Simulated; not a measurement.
# Cm2O2, PBE: a self-consistent calculation at fixed positions

Program: an electronic-structure code (development build), plane waves with its own PAW datasets. The cell is strained, with displaced atoms. It was generated, and needn't be a real material.

## Input

Lengths are in Å, energies in eV and positions fractional. Keys for the starting density, mixing and convergence are left out.

```yaml
crystal:
  lattice:
    - [-2.496261, -0.007547, 2.513802]
    - [2.485882, 0.012512, 2.503423]
    - [0.02006, 4.998516, 0.004965]
  atoms:
    - { symbol: Cm, position: [0.955469, 0.886691, 0.0107] }
    - { symbol: Cm, position: [0.520943, 0.512533, 0.503932] }
    - { symbol: O, position: [0.995219, 0.998601, 0.445628] }
    - { symbol: O, position: [0.4916, 0.421264, 0.010409] }
kpoints:
  mp_grid: { grid: [5, 5, 4], shift: [0.0, 0.0, 0.0] }
magnetization:
  spin_polarized: false
scf:
  occupations: { method: fermi_dirac }
  lower_state_search: "off"
hamiltonian:
  pseudopotentials: { kind: paw }
  xc: pbe
basis:
  ecutwfc: 420
```

## Result

- Free energy: -33520.3482 eV per cell, -8380.0871 eV per atom (its zero depends on the PAW datasets)
- Energy extrapolated to zero smearing: -33519.9025 eV per cell
- Valence electrons: 48
- k-points at the start of the run: 51
- Spin: not polarised

Electrons near each atom are the smooth valence density's integral over a sphere (radii in Å: Cm 1.40, O 0.95). The spheres may overlap, only waves up to 11 Å⁻¹ are summed, and the values aren't ionic charges.

| Atom | Electrons |
|---|---|
| Cm 1 | 15.67 |
| Cm 2 | 15.59 |
| O 3 | 5.64 |
| O 4 | 5.62 |

Long-wave Fourier components of the smooth valence density, as the integral over the cell of the density times exp(-iG·r), in electrons:

| h k l | d, Å | Re | Im |
|---|---|---|---|
| 0 0 1 | 4.998 | 0.28 | -2.76 |
| 1 0 0 | 3.543 | -0.34 | 4.51 |
| 0 1 0 | 3.528 | -2.13 | 6.01 |
| 1 0 -1 | 2.896 | 9.54 | 2.99 |
| 0 1 1 | 2.892 | 8.61 | 1.31 |
| 1 0 1 | 2.884 | 9.81 | -1.01 |
| 0 1 -1 | 2.873 | 8.02 | 5.10 |
| 1 1 0 | 2.509 | 19.1 | 7.08 |
| 0 0 2 | 2.499 | 22.4 | 0.52 |
| 1 -1 0 | 2.491 | 22.2 | -5.23 |
| 1 1 1 | 2.244 | -2.65 | 7.19 |
| 1 1 -1 | 2.240 | -3.75 | 10.1 |
| 1 -1 -1 | 2.237 | -0.52 | -2.36 |
| 1 -1 1 | 2.222 | -1.00 | -5.54 |

This state isn't known to be the ground state. Spin polarisation was switched off, and a magnetic state may lie much lower.
